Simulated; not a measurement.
# O2Rb2Hg, r2SCAN with spin-orbit coupling: a self-consistent calculation at fixed positions

Program: an electronic-structure code (development build), plane waves with its own PAW datasets. The cell is strained, with displaced atoms. It was generated, and needn't be a real material.

## Input

Lengths are in Å, energies in eV and positions fractional. Keys for the starting density, mixing and convergence are left out.

```yaml
crystal:
  lattice:
    - [0.006894, 4.167827, -0.00514]
    - [4.148964, 0.006894, 0.010045]
    - [2.060672, 2.096191, -7.093696]
  atoms:
    - { symbol: O, position: [0.105061, 0.122054, 0.713069] }
    - { symbol: O, position: [0.883019, 0.861654, 0.251403] }
    - { symbol: Rb, position: [0.33722, 0.3355, 0.332819] }
    - { symbol: Rb, position: [0.718335, 0.602006, 0.697027] }
    - { symbol: Hg, position: [0.031044, 0.994544, 0.004566] }
kpoints:
  mp_grid: { grid: [5, 5, 3], shift: [0.0, 0.0, 0.5] }
magnetization:
  noncollinear: true
  spin_orbit: true
scf:
  occupations: { method: fermi_dirac, width: 0.0226 }
hamiltonian:
  pseudopotentials: { kind: paw_fr }
  xc: r2scan
basis:
  ecutwfc: 500
```

## Result

- Free energy: -21487.5891 eV per cell, -4297.5178 eV per atom (its zero depends on the PAW datasets)
- Energy extrapolated to zero smearing: -21487.5891 eV per cell
- Valence electrons: 50
- k-points at the start of the run: 38
- Spin: spinor wavefunctions, with every site's spin moment under 0.01 μB

Electrons near each atom are the smooth valence density's integral over a sphere (radii in Å: O 0.95, Rb 1.40, Hg 1.40). The spheres may overlap, only waves up to 11 Å⁻¹ are summed, and the values aren't ionic charges.

| Atom | Electrons |
|---|---|
| O 1 | 5.58 |
| O 2 | 5.78 |
| Rb 3 | 7.48 |
| Rb 4 | 7.51 |
| Hg 5 | 19.19 |

Long-wave Fourier components of the smooth valence density, as the integral over the cell of the density times exp(-iG·r), in electrons:

| h k l | d, Å | Re | Im |
|---|---|---|---|
| 0 0 1 | 7.096 | 10.4 | 0.01 |
| 1 0 1 | 4.002 | 12.9 | -0.41 |
| 1 0 0 | 3.996 | 18.8 | -1.96 |
| 0 1 0 | 3.987 | 14.9 | -0.61 |
| 0 1 1 | 3.977 | 17.2 | 0.76 |
| 0 0 2 | 3.548 | -2.27 | -1.74 |
| 1 0 2 | 3.131 | 12.1 | -8.30 |
| 0 1 -1 | 3.127 | 13.3 | 3.61 |
| 1 0 -1 | 3.123 | 14.6 | -2.35 |
| 0 1 2 | 3.112 | 14.0 | -2.33 |
| 1 1 1 | 2.945 | 28.8 | -1.15 |
| 1 -1 0 | 2.936 | 27.8 | -5.64 |
| 1 1 0 | 2.722 | 8.37 | -1.85 |
| 1 1 2 | 2.719 | 5.95 | -2.76 |

This state isn't known to be the ground state.
